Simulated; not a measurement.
# Gd6Sb2O6, PBE: a self-consistent calculation at fixed positions

Program: an electronic-structure code (development build), plane waves with its own PAW datasets. The cell is strained, with displaced atoms. It was generated, and needn't be a real material.

## Input

Lengths are in Å, energies in eV and positions fractional. Keys for the starting density, mixing and convergence are left out.

```yaml
crystal:
  lattice:
    - [-0.013083, 3.811125, 0.014228]
    - [6.481239, -1.927841, 0.013651]
    - [-1.001796, 1.870727, -10.366632]
  atoms:
    - { symbol: Gd, position: [0.136041, 0.799211, 0.558459] }
    - { symbol: Gd, position: [0.870438, 0.213744, 0.44238] }
    - { symbol: Gd, position: [0.336582, 0.89588, 0.212563] }
    - { symbol: Gd, position: [0.690252, 0.103646, 0.791123] }
    - { symbol: Gd, position: [0.88266, 0.643759, 0.906472] }
    - { symbol: Gd, position: [0.110822, 0.357553, 0.103879] }
    - { symbol: Sb, position: [0.379026, 0.439791, 0.68149] }
    - { symbol: Sb, position: [0.596456, 0.55909, 0.31278] }
    - { symbol: O, position: [0.307216, 0.041829, 0.406373] }
    - { symbol: O, position: [0.676776, 0.972199, 0.596963] }
    - { symbol: O, position: [0.368753, 0.693222, 0.020758] }
    - { symbol: O, position: [0.650987, 0.306501, 0.982883] }
    - { symbol: O, position: [0.935638, 0.066244, 0.199213] }
    - { symbol: O, position: [0.060056, 0.924225, 0.801218] }
kpoints:
  mp_grid: { grid: [5, 3, 2], shift: [0.0, 0.5, 0.0] }
magnetization:
  spin_polarized: false
scf:
  occupations: { method: fermi_dirac }
  lower_state_search: "off"
hamiltonian:
  pseudopotentials: { kind: paw }
  xc: pbe
basis:
  ecutwfc: 420
```

## Result

- Free energy: -72347.3333 eV per cell, -5167.6667 eV per atom (its zero depends on the PAW datasets)
- Energy extrapolated to zero smearing: -72345.1011 eV per cell
- Valence electrons: 174
- k-points at the start of the run: 16
- Spin: not polarised

Electrons near each atom are the smooth valence density's integral over a sphere (radii in Å: Gd 1.40, Sb 1.40, O 0.95). The spheres may overlap, only waves up to 11 Å⁻¹ are summed, and the values aren't ionic charges.

| Atom | Electrons |
|---|---|
| Gd 1 | 15.97 |
| Gd 2 | 15.96 |
| Gd 3 | 16.12 |
| Gd 4 | 16.12 |
| Gd 5 | 16.02 |
| Gd 6 | 16.01 |
| Sb 7 | 13.22 |
| Sb 8 | 13.26 |
| O 9 | 5.75 |
| O 10 | 5.75 |
| O 11 | 5.69 |
| O 12 | 5.67 |
| O 13 | 5.70 |
| O 14 | 5.70 |

Long-wave Fourier components of the smooth valence density, as its integral over the cell times exp(-iG·r), in electrons:

| h k l | d, Å | Re | Im |
|---|---|---|---|
| 0 0 1 | 10.370 | -1.59 | -1.16 |
| 0 1 0 | 6.443 | 6.44 | -0.49 |
| 0 1 -1 | 5.732 | -14.7 | 0.11 |
| 0 1 1 | 5.245 | -19.2 | 2.48 |
| 0 0 2 | 5.185 | -5.48 | -1.05 |
| 0 1 -2 | 4.250 | -12.7 | -0.37 |
| 0 1 2 | 3.858 | -10.7 | 0.57 |
| 1 -1 1 | 3.619 | 6.43 | 0.31 |
| 1 0 0 | 3.614 | 6.82 | 0.03 |
| 1 -1 0 | 3.593 | -14.2 | 3.10 |
| 1 0 1 | 3.571 | -11.0 | 4.66 |
| 0 0 3 | 3.457 | -11.3 | 1.97 |
| 1 0 -1 | 3.273 | 16.7 | 0.73 |
| 1 -1 2 | 3.264 | 9.36 | -2.68 |

This state isn't known to be the ground state.
